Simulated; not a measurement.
# ThPd2Ge2, r2SCAN: a self-consistent calculation at fixed positions

Program: an electronic-structure code (development build), plane waves with its own PAW datasets. The cell is strained, with displaced atoms. It was generated, and needn't be a real material.

## Input

Lengths are in Å, energies in eV and positions fractional. Keys for the starting density, mixing and convergence are left out.

```yaml
crystal:
  lattice:
    - [-0.002729, 4.229208, 0.001472]
    - [4.229277, -0.002729, -0.004453]
    - [2.118513, 2.111509, -4.992433]
  atoms:
    - { symbol: Th, position: [0.001618, 0.009137, 0.98108] }
    - { symbol: Pd, position: [0.768446, 0.19053, 0.47917] }
    - { symbol: Pd, position: [0.247496, 0.7876, 0.485212] }
    - { symbol: Ge, position: [0.338216, 0.329572, 0.253508] }
    - { symbol: Ge, position: [0.61708, 0.638365, 0.734107] }
kpoints:
  mp_grid: { grid: [5, 5, 4], shift: [0.5, 0.0, 0.5] }
magnetization:
  spin_polarized: false
scf:
  occupations: { method: methfessel_paxton, width: 0.0774 }
  lower_state_search: "off"
hamiltonian:
  pseudopotentials: { kind: paw }
  xc: r2scan
basis:
  ecutwfc: 500
```

## Result

- Free energy: -35824.2609 eV per cell, -7164.8522 eV per atom (its zero depends on the PAW datasets)
- Energy extrapolated to zero smearing: -35824.2610 eV per cell
- Valence electrons: 76
- k-points at the start of the run: 50
- Spin: not polarised

Electrons near each atom are the smooth valence density's integral over a sphere (radii in Å: Th 1.40, Pd 1.40, Ge 1.40). The spheres may overlap, only waves up to 11 Å⁻¹ are summed, and the values aren't ionic charges.

| Atom | Electrons |
|---|---|
| Th 1 | 8.48 |
| Pd 2 | 17.88 |
| Pd 3 | 17.88 |
| Ge 4 | 13.78 |
| Ge 5 | 13.57 |

Long-wave Fourier components of the smooth valence density, as its integral over the cell times exp(-iG·r), in electrons:

| h k l | d, Å | Re | Im |
|---|---|---|---|
| 0 0 1 | 4.991 | -24.1 | -2.55 |
| 0 1 1 | 3.897 | -20.1 | -3.68 |
| 1 0 0 | 3.895 | -6.35 | -2.13 |
| 1 0 1 | 3.893 | -11.3 | -2.33 |
| 0 1 0 | 3.891 | 1.70 | -1.02 |
| 1 -1 0 | 2.993 | 1.34 | 3.54 |
| 1 1 1 | 2.989 | -0.55 | 2.49 |
| 0 1 2 | 2.618 | 20.9 | 4.58 |
| 1 0 -1 | 2.616 | 15.2 | 1.38 |
| 1 0 2 | 2.614 | 15.9 | 3.51 |
| 0 1 -1 | 2.612 | 12.1 | 0.73 |
| 1 -1 -1 | 2.569 | 21.4 | -4.48 |
| 1 1 2 | 2.565 | 23.9 | 5.93 |
| 1 -1 1 | 2.564 | 18.8 | 0.07 |

This state isn't known to be the ground state.
